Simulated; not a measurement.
# Sn3Ir3Mn3, r2SCAN: a self-consistent calculation at fixed positions

Program: an electronic-structure code (development build), plane waves with its own PAW datasets. The cell is a known structure type with other elements put in, then strained and with its atoms displaced. It was generated, and needn't be a real material.

## Input

Lengths are in Å, energies in eV and positions fractional. Keys for the starting density, mixing and convergence are left out.

```yaml
crystal:
  lattice:
    - [3.500818, 5.961067, 0.089858]
    - [-3.437444, 5.924477, 0.101008]
    - [-0.006793, 0.067134, 4.168714]
  atoms:
    - { symbol: Sn, position: [0.264497, 0.727691, 0.961887] }
    - { symbol: Sn, position: [0.799727, 0.960438, 0.960259] }
    - { symbol: Sn, position: [0.056771, 0.27284, 0.013954] }
    - { symbol: Ir, position: [0.555699, 0.416741, 0.49392] }
    - { symbol: Ir, position: [0.471353, 0.952218, 0.480627] }
    - { symbol: Ir, position: [0.99447, 0.610077, 0.532728] }
    - { symbol: Mn, position: [0.969815, 0.996477, 0.503761] }
    - { symbol: Mn, position: [0.33507, 0.334358, 0.903214] }
    - { symbol: Mn, position: [0.6367, 0.710058, 0.000567] }
kpoints:
  mp_grid: { grid: [3, 3, 4], shift: [0.0, 0.5, 0.0] }
magnetization:
  spin_polarized: false
scf:
  occupations: { method: methfessel_paxton, width: 0.224 }
  lower_state_search: "off"
hamiltonian:
  pseudopotentials: { kind: paw }
  xc: r2scan
basis:
  ecutwfc: 500
```

## Result

- Free energy: -65662.0655 eV per cell, -7295.7851 eV per atom (its zero depends on the PAW datasets)
- Energy extrapolated to zero smearing: -65662.0640 eV per cell
- Valence electrons: 138
- k-points at the start of the run: 19
- Spin: not polarised

Electrons near each atom are the smooth valence density's integral over a sphere (radii in Å: Sn 1.40, Ir 1.40, Mn 1.40). The spheres may overlap, only waves up to 11 Å⁻¹ are summed, and the values aren't ionic charges.

| Atom | Electrons |
|---|---|
| Sn 1 | 12.40 |
| Sn 2 | 12.56 |
| Sn 3 | 12.40 |
| Ir 4 | 15.63 |
| Ir 5 | 15.65 |
| Ir 6 | 15.79 |
| Mn 7 | 14.64 |
| Mn 8 | 14.77 |
| Mn 9 | 14.54 |

Long-wave Fourier components of the smooth valence density, as the integral over the cell of the density times exp(-iG·r), in electrons:

| h k l | d, Å | Re | Im |
|---|---|---|---|
| 1 0 0 | 6.019 | -2.35 | -0.61 |
| 0 1 0 | 5.963 | 1.43 | 11.0 |
| 1 1 0 | 5.940 | -4.36 | 10.3 |
| 0 0 1 | 4.167 | 2.21 | 12.0 |
| 1 -1 0 | 3.469 | 18.1 | 10.9 |
| 1 1 1 | 3.464 | -20.2 | -7.00 |
| 2 1 0 | 3.455 | 5.75 | 9.21 |
| 1 0 1 | 3.448 | 2.88 | -6.57 |
| 0 1 1 | 3.447 | -4.36 | -3.83 |
| 1 2 0 | 3.424 | 7.99 | -4.42 |
| 1 0 -1 | 3.405 | -7.26 | -8.18 |
| 0 1 -1 | 3.385 | -5.98 | 3.60 |
| 1 1 -1 | 3.361 | 1.27 | -4.54 |
| 2 0 0 | 3.010 | 21.6 | 1.45 |

This state isn't known to be the ground state. Spin polarisation was switched off, and a magnetic state may lie much lower.
